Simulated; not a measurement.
# ReAg2Cl6, PBE: a self-consistent calculation at fixed positions

Program: an electronic-structure code (development build), plane waves with its own PAW datasets. The cell matches entry 4508861 of the Crystallography Open Database, at 0.984 times its volume per atom.

## Input

Lengths are in Å, energies in eV and positions fractional. Keys for the starting density, mixing and convergence are left out.

```yaml
crystal:
  lattice:
    - [6.537886, 0.0, 0.0]
    - [-3.268943, 5.66198, 0.0]
    - [-3.268943, 1.887327, 5.546953]
  atoms:
    - { symbol: Re, position: [0.5, 0.5, 0.5001] }
    - { symbol: Ag, position: [0.7657, 0.2343, 0.297] }
    - { symbol: Ag, position: [0.2343, 0.7657, 0.703] }
    - { symbol: Cl, position: [0.37217, 0.26833, 0.25641] }
    - { symbol: Cl, position: [0.73167, 0.84743, 0.25641] }
    - { symbol: Cl, position: [0.15257, 0.62783, 0.25641] }
    - { symbol: Cl, position: [0.62783, 0.73167, 0.74359] }
    - { symbol: Cl, position: [0.26833, 0.15257, 0.74359] }
    - { symbol: Cl, position: [0.84743, 0.37217, 0.74359] }
kpoints:
  mp_grid: { grid: [4, 4, 3], shift: [0.0, 0.0, 0.5] }
magnetization:
  spin_polarized: false
scf:
  occupations: { method: fermi_dirac }
  lower_state_search: "off"
hamiltonian:
  pseudopotentials: { kind: paw }
  xc: pbe
basis:
  ecutwfc: 420
```

## Result

- Free energy: -32530.4301 eV per cell, -3614.4922 eV per atom (its zero depends on the PAW datasets)
- Energy extrapolated to zero smearing: -32530.2932 eV per cell
- Valence electrons: 95
- k-points at the start of the run: 26
- Spin: not polarised

Electrons near each atom are the smooth valence density's integral over a sphere (radii in Å: Re 1.40, Ag 1.40, Cl 1.28). The spheres may overlap, only waves up to 11 Å⁻¹ are summed, and the values aren't ionic charges.

| Atom | Electrons |
|---|---|
| Re 1 | 13.74 |
| Ag 2 | 17.89 |
| Ag 3 | 17.89 |
| Cl 4 | 6.26 |
| Cl 5 | 6.26 |
| Cl 6 | 6.26 |
| Cl 7 | 6.26 |
| Cl 8 | 6.26 |
| Cl 9 | 6.26 |

Long-wave Fourier components of the smooth valence density, as its integral over the cell times exp(-iG·r), in electrons:

| h k l | d, Å | Re | Im |
|---|---|---|---|
| 0 0 1 | 5.547 | -23.2 | 0.01 |
| 0 1 0 | 5.360 | -11.4 | 0.00 |
| 1 -1 -1 | 5.360 | -11.4 | -0.01 |
| 1 0 0 | 5.360 | -11.4 | 0.00 |
| 0 1 1 | 4.681 | -13.9 | -0.01 |
| 1 0 -1 | 4.681 | -13.9 | 0.01 |
| 1 -1 0 | 4.681 | -13.8 | 0.00 |
| 0 1 -1 | 3.353 | 29.8 | 0.01 |
| 1 -1 -2 | 3.353 | 29.8 | 0.01 |
| 1 0 1 | 3.353 | 29.8 | -0.01 |
| 1 1 0 | 3.269 | 25.3 | 0.00 |
| 1 -2 -1 | 3.269 | 25.3 | 0.01 |
| 2 -1 -1 | 3.269 | 25.3 | 0.01 |
| 0 1 2 | 2.869 | 5.07 | 0.01 |

This state isn't known to be the ground state.
